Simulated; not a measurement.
# As2Mg2Na2, r2SCAN: a self-consistent calculation at fixed positions

Program: an electronic-structure code (development build), plane waves with its own PAW datasets. The cell is strained, with displaced atoms. It was generated, and needn't be a real material.

## Input

Lengths are in Å, energies in eV and positions fractional. Keys for the starting density, mixing and convergence are left out.

```yaml
crystal:
  lattice:
    - [4.464815, -0.005364, 0.063036]
    - [-0.005364, 4.422765, 0.033703]
    - [0.101754, 0.054404, 7.223412]
  atoms:
    - { symbol: As, position: [0.242534, 0.268241, 0.184464] }
    - { symbol: As, position: [0.763674, 0.701252, 0.767417] }
    - { symbol: Mg, position: [0.760625, 0.231411, 0.023074] }
    - { symbol: Mg, position: [0.293637, 0.745916, 0.045505] }
    - { symbol: Na, position: [0.248312, 0.265461, 0.631218] }
    - { symbol: Na, position: [0.764804, 0.783128, 0.386106] }
kpoints:
  mp_grid: { grid: [4, 4, 3], shift: [0.5, 0.0, 0.5] }
magnetization:
  spin_polarized: false
scf:
  occupations: { method: cold, width: 0.1563 }
  lower_state_search: "off"
hamiltonian:
  pseudopotentials: { kind: paw }
  xc: r2scan
basis:
  ecutwfc: 500
```

## Result

- Free energy: -16562.7523 eV per cell, -2760.4587 eV per atom (its zero depends on the PAW datasets)
- Energy extrapolated to zero smearing: -16562.7523 eV per cell
- Valence electrons: 68
- k-points at the start of the run: 24
- Spin: not polarised

Electrons near each atom are the smooth valence density's integral over a sphere (radii in Å: As 1.40, Mg 1.40, Na 1.40). The spheres may overlap, only waves up to 11 Å⁻¹ are summed, and the values aren't ionic charges.

| Atom | Electrons |
|---|---|
| As 1 | 14.35 |
| As 2 | 14.04 |
| Mg 3 | 9.03 |
| Mg 4 | 9.10 |
| Na 5 | 8.20 |
| Na 6 | 8.23 |

Long-wave Fourier components of the smooth valence density, as the integral over the cell of the density times exp(-iG·r), in electrons:

| h k l | d, Å | Re | Im |
|---|---|---|---|
| 0 0 1 | 7.221 | 13.1 | -2.01 |
| 1 0 0 | 4.463 | 0.77 | 0.17 |
| 0 1 0 | 4.422 | -3.62 | -0.61 |
| 1 0 1 | 3.845 | -15.1 | -2.81 |
| 0 1 1 | 3.797 | -11.6 | -7.91 |
| 1 0 -1 | 3.750 | 11.4 | -4.01 |
| 0 1 -1 | 3.746 | 9.75 | -0.22 |
| 0 0 2 | 3.610 | -4.67 | -12.2 |
| 1 -1 0 | 3.146 | 19.4 | 2.68 |
| 1 1 0 | 3.137 | -19.6 | -0.38 |
| 1 1 1 | 2.910 | 20.7 | -7.21 |
| 1 -1 1 | 2.894 | -11.7 | 5.85 |
| 1 -1 -1 | 2.874 | -23.4 | -1.03 |
| 1 0 2 | 2.847 | -26.0 | 0.90 |

This state isn't known to be the ground state.
